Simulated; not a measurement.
# NiZn11Se12, PBE +U: a self-consistent calculation at fixed positions

Program: an electronic-structure code (development build), plane waves with its own PAW datasets. The cell is a crystal's, with a point defect. It was generated, and needn't be a real material.

## Input

Lengths are in Å, energies in eV and positions fractional. Keys for the starting density, mixing and convergence are left out.

```yaml
crystal:
  lattice:
    - [0.0, 5.7346948, 5.7346948]
    - [5.7346948, 0.0, 5.7346948]
    - [8.6020422, 8.6020422, 0.0]
  atoms:
    - { symbol: Ni, position: [0.0, 0.0, 0.0] }
    - { symbol: Zn, position: [0.0, 0.0, 0.333333333] }
    - { symbol: Zn, position: [0.0, 0.0, 0.666666667] }
    - { symbol: Zn, position: [0.0, 0.5, 0.0] }
    - { symbol: Zn, position: [0.0, 0.5, 0.333333333] }
    - { symbol: Zn, position: [0.0, 0.5, 0.666666667] }
    - { symbol: Zn, position: [0.5, 0.0, 0.0] }
    - { symbol: Zn, position: [0.5, 0.0, 0.333333333] }
    - { symbol: Zn, position: [0.5, 0.0, 0.666666667] }
    - { symbol: Zn, position: [0.5, 0.5, 0.0] }
    - { symbol: Zn, position: [0.5, 0.5, 0.333333333] }
    - { symbol: Zn, position: [0.5, 0.5, 0.666666667] }
    - { symbol: Se, position: [0.127897897, 0.127897897, 0.085265265] }
    - { symbol: Se, position: [0.125, 0.125, 0.416666667] }
    - { symbol: Se, position: [0.127897897, 0.127897897, 0.744204205] }
    - { symbol: Se, position: [0.127897897, 0.616306308, 0.085265265] }
    - { symbol: Se, position: [0.125, 0.625, 0.416666667] }
    - { symbol: Se, position: [0.125, 0.625, 0.75] }
    - { symbol: Se, position: [0.616306308, 0.127897897, 0.085265265] }
    - { symbol: Se, position: [0.625, 0.125, 0.416666667] }
    - { symbol: Se, position: [0.625, 0.125, 0.75] }
    - { symbol: Se, position: [0.625, 0.625, 0.083333333] }
    - { symbol: Se, position: [0.625, 0.625, 0.416666667] }
    - { symbol: Se, position: [0.625, 0.625, 0.75] }
kpoints:
  mp_grid: { grid: [3, 3, 2], shift: [0.5, 0.5, 0.5] }
magnetization:
  spin_polarized: true
  initial_magnetization: 3.0
scf:
  occupations: { method: fermi_dirac, width: 0.0955 }
hamiltonian:
  pseudopotentials: { kind: paw }
  xc: pbe
  hubbard:
    projectors: all-electron-ortho-atomic
    sites: [{ species: Ni, l: d, u_eff: 4.4 }]
basis:
  ecutwfc: 420
total_charge: 1
```

## Result

- Free energy: -107998.3625 eV per cell, -4499.9318 eV per atom (its zero depends on the PAW datasets)
- Energy extrapolated to zero smearing: -107998.2811 eV per cell
- Valence electrons: 341
- k-points at the start of the run: 9 (the crystal's symmetry wasn't imposed)
- Spin: collinear

Electrons near each atom are the smooth valence density's integral over a sphere (radii in Å: Ni 1.38, Zn 1.40, Se 1.40). The spheres may overlap, only waves up to 11 Å⁻¹ are summed, and the values aren't ionic charges. The spin moments are the program's own, from other spheres that don't overlap.

| Atom | Electrons | Spin moment, μB |
|---|---|---|
| Ni 1 | 17.05 | 1.58 |
| Zn 2 | 11.25 | 0.00 |
| Zn 3 | 11.25 | 0.00 |
| Zn 4 | 11.26 | 0.00 |
| Zn 5 | 11.25 | 0.00 |
| Zn 6 | 11.25 | 0.00 |
| Zn 7 | 11.26 | 0.00 |
| Zn 8 | 11.25 | 0.00 |
| Zn 9 | 11.25 | 0.00 |
| Zn 10 | 11.26 | 0.00 |
| Zn 11 | 11.24 | 0.00 |
| Zn 12 | 11.24 | 0.00 |
| Se 13 | 15.06 | 0.04 |
| Se 14 | 15.06 | 0.00 |
| Se 15 | 15.06 | 0.03 |
| Se 16 | 15.07 | 0.01 |
| Se 17 | 15.06 | -0.01 |
| Se 18 | 15.06 | -0.01 |
| Se 19 | 15.06 | 0.03 |
| Se 20 | 15.06 | 0.00 |
| Se 21 | 15.06 | -0.01 |
| Se 22 | 15.06 | -0.01 |
| Se 23 | 15.06 | -0.01 |
| Se 24 | 15.07 | -0.01 |

Eigenvalues of the Hubbard occupation matrices (spin up; spin down):

- Ni 1 3d: 0.99 0.99 1.00 1.00 1.00; 0.21 0.22 0.98 0.99 0.99

Long-wave Fourier components of the smooth valence density, as its integral over the cell times exp(-iG·r), in electrons:

| h k l | d, Å | Re | Im |
|---|---|---|---|
| 0 0 1 | 9.933 | 5.06 | -0.49 |
| 1 1 1 | 7.024 | 4.58 | 0.72 |
| 1 0 0 | 6.622 | 4.68 | -1.13 |
| 0 1 0 | 6.622 | 4.66 | -1.15 |
| 0 1 1 | 6.622 | 4.14 | -0.21 |
| 1 0 1 | 6.622 | 4.15 | -0.20 |
| 1 1 0 | 5.735 | 3.66 | -0.01 |
| 1 1 2 | 5.735 | 4.64 | 1.04 |
| 0 0 2 | 4.966 | 4.81 | -1.47 |
| 1 0 -1 | 4.818 | 4.87 | -0.50 |
| 0 1 2 | 4.818 | 3.61 | -0.12 |
| 1 0 2 | 4.818 | 3.60 | -0.11 |
| 0 1 -1 | 4.818 | 4.85 | -0.53 |
| 1 1 -1 | 4.055 | 4.17 | 0.11 |

This state isn't known to be the ground state.
